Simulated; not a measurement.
# N2CaC, PBE with spin-orbit coupling: a self-consistent calculation at fixed positions

Program: an electronic-structure code (development build), plane waves with its own PAW datasets. The cell is a known structure type with other elements put in, at an estimated volume, with no exact symmetry. It was generated, and needn't be a real material.

## Input

Lengths are in Å, energies in eV and positions fractional. Keys for the starting density, mixing and convergence are left out.

```yaml
crystal:
  lattice:
    - [1.313507, -3.71053113, 0.00032947]
    - [-0.06027421, 2.07838209, -3.21876496]
    - [4.04210919, 3.6087243, 0.03997415]
  atoms:
    - { symbol: "N", position: [0.433982, 0.58223, 0.27161] }
    - { symbol: "N", position: [0.583779, 0.425767, 0.73281] }
    - { symbol: Ca, position: [0.987736, 0.98886, 0.006268] }
    - { symbol: C, position: [0.492306, 0.493111, 0.494288] }
kpoints:
  mp_grid: { grid: [6, 6, 4], shift: [0.0, 0.0, 0.5] }
magnetization:
  noncollinear: true
  spin_orbit: true
scf:
  occupations: { method: methfessel_paxton, width: 0.057 }
hamiltonian:
  pseudopotentials: { kind: paw_fr }
  xc: pbe
basis:
  ecutwfc: 420
```

## Result

- Free energy: -2838.0447 eV per cell, -709.5112 eV per atom (its zero depends on the PAW datasets)
- Energy extrapolated to zero smearing: -2838.0447 eV per cell
- Valence electrons: 24
- k-points at the start of the run: 72
- Spin: spinor wavefunctions, with every site's spin moment under 0.01 μB

Electrons near each atom are the smooth valence density's integral over a sphere (radii in Å: N 1.02, Ca 1.40, C 1.06). The spheres may overlap, only waves up to 11 Å⁻¹ are summed, and the values aren't ionic charges.

| Atom | Electrons |
|---|---|
| N 1 | 5.64 |
| N 2 | 5.46 |
| Ca 3 | 8.37 |
| C 4 | 5.96 |

Long-wave Fourier components of the smooth valence density, as the integral over the cell of the density times exp(-iG·r), in electrons:

| h k l | d, Å | Re | Im |
|---|---|---|---|
| 0 0 1 | 4.927 | 3.51 | -0.34 |
| 1 -1 -1 | 3.294 | -3.07 | 0.48 |
| 1 0 0 | 3.263 | -3.10 | 0.72 |
| 0 1 0 | 3.224 | -3.00 | 0.50 |
| 1 0 -1 | 3.102 | 12.0 | 0.51 |
| 1 -1 0 | 3.077 | 12.1 | -0.06 |
| 0 1 1 | 2.962 | 11.7 | 0.19 |
| 0 1 -1 | 2.493 | 4.31 | 0.52 |
| 1 -1 -2 | 2.491 | 4.32 | 0.27 |
| 0 0 2 | 2.464 | 0.67 | -0.08 |
| 1 0 1 | 2.452 | 4.36 | 0.48 |
| 1 0 -2 | 2.257 | 6.69 | 0.64 |
| 1 -1 1 | 2.228 | 6.56 | -0.42 |
| 0 1 2 | 2.161 | 6.28 | -0.43 |

This state isn't known to be the ground state.
